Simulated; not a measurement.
# Pb2I2Br2, PBE: a self-consistent calculation at fixed positions

Program: an electronic-structure code (development build), plane waves with its own PAW datasets. The cell is a known structure type with other elements put in, at an estimated volume. It was generated, and needn't be a real material.

## Input

Lengths are in Å, energies in eV and positions fractional. Keys for the starting density, mixing and convergence are left out.

```yaml
crystal:
  lattice:
    - [4.741645, 0.0, 0.0]
    - [0.0, 4.741645, 0.0]
    - [0.0, 0.0, 8.609829]
  atoms:
    - { symbol: Pb, position: [0.0, 0.5, 0.195] }
    - { symbol: Pb, position: [0.5, 0.0, 0.805] }
    - { symbol: I, position: [0.0, 0.0, 0.0] }
    - { symbol: I, position: [0.5, 0.5, 0.0] }
    - { symbol: Br, position: [0.0, 0.5, 0.65] }
    - { symbol: Br, position: [0.5, 0.0, 0.35] }
kpoints:
  mp_grid: { grid: [4, 4, 2], shift: [0.0, 0.0, 0.0] }
magnetization:
  spin_polarized: false
scf:
  occupations: { method: fermi_dirac }
  lower_state_search: "off"
hamiltonian:
  pseudopotentials: { kind: paw }
  xc: pbe
basis:
  ecutwfc: 420
```

## Result

- Free energy: -44405.8741 eV per cell, -7400.9790 eV per atom (its zero depends on the PAW datasets)
- Energy extrapolated to zero smearing: -44405.8712 eV per cell
- Valence electrons: 76
- k-points at the start of the run: 12
- Spin: not polarised

Electrons near each atom are the smooth valence density's integral over a sphere (radii in Å: Pb 1.40, I 1.40, Br 1.40). The spheres may overlap, only waves up to 11 Å⁻¹ are summed, and the values aren't ionic charges.

| Atom | Electrons |
|---|---|
| Pb 1 | 11.95 |
| Pb 2 | 11.95 |
| I 3 | 15.31 |
| I 4 | 15.31 |
| Br 5 | 5.99 |
| Br 6 | 5.99 |

Long-wave Fourier components of the smooth valence density, as its integral over the cell times exp(-iG·r), in electrons:

| h k l | d, Å | Re | Im |
|---|---|---|---|
| 0 0 1 | 8.610 | 32.5 | 0.00 |
| 0 0 2 | 4.305 | 7.74 | 0.00 |
| 0 1 1 | 4.153 | 0.00 | 10.8 |
| 0 1 -1 | 4.153 | 0.00 | -10.8 |
| 1 0 1 | 4.153 | 0.00 | -10.8 |
| 1 0 -1 | 4.153 | 0.00 | 10.8 |
| 1 1 0 | 3.353 | -1.27 | 0.00 |
| 1 -1 0 | 3.353 | -1.27 | 0.00 |
| 0 1 2 | 3.187 | 0.00 | 16.2 |
| 0 1 -2 | 3.187 | 0.00 | -16.2 |
| 1 0 2 | 3.187 | 0.00 | -16.2 |
| 1 0 -2 | 3.187 | 0.00 | 16.2 |
| 1 1 1 | 3.124 | 19.3 | 0.00 |
| 1 1 -1 | 3.124 | 19.3 | 0.00 |

This state isn't known to be the ground state.
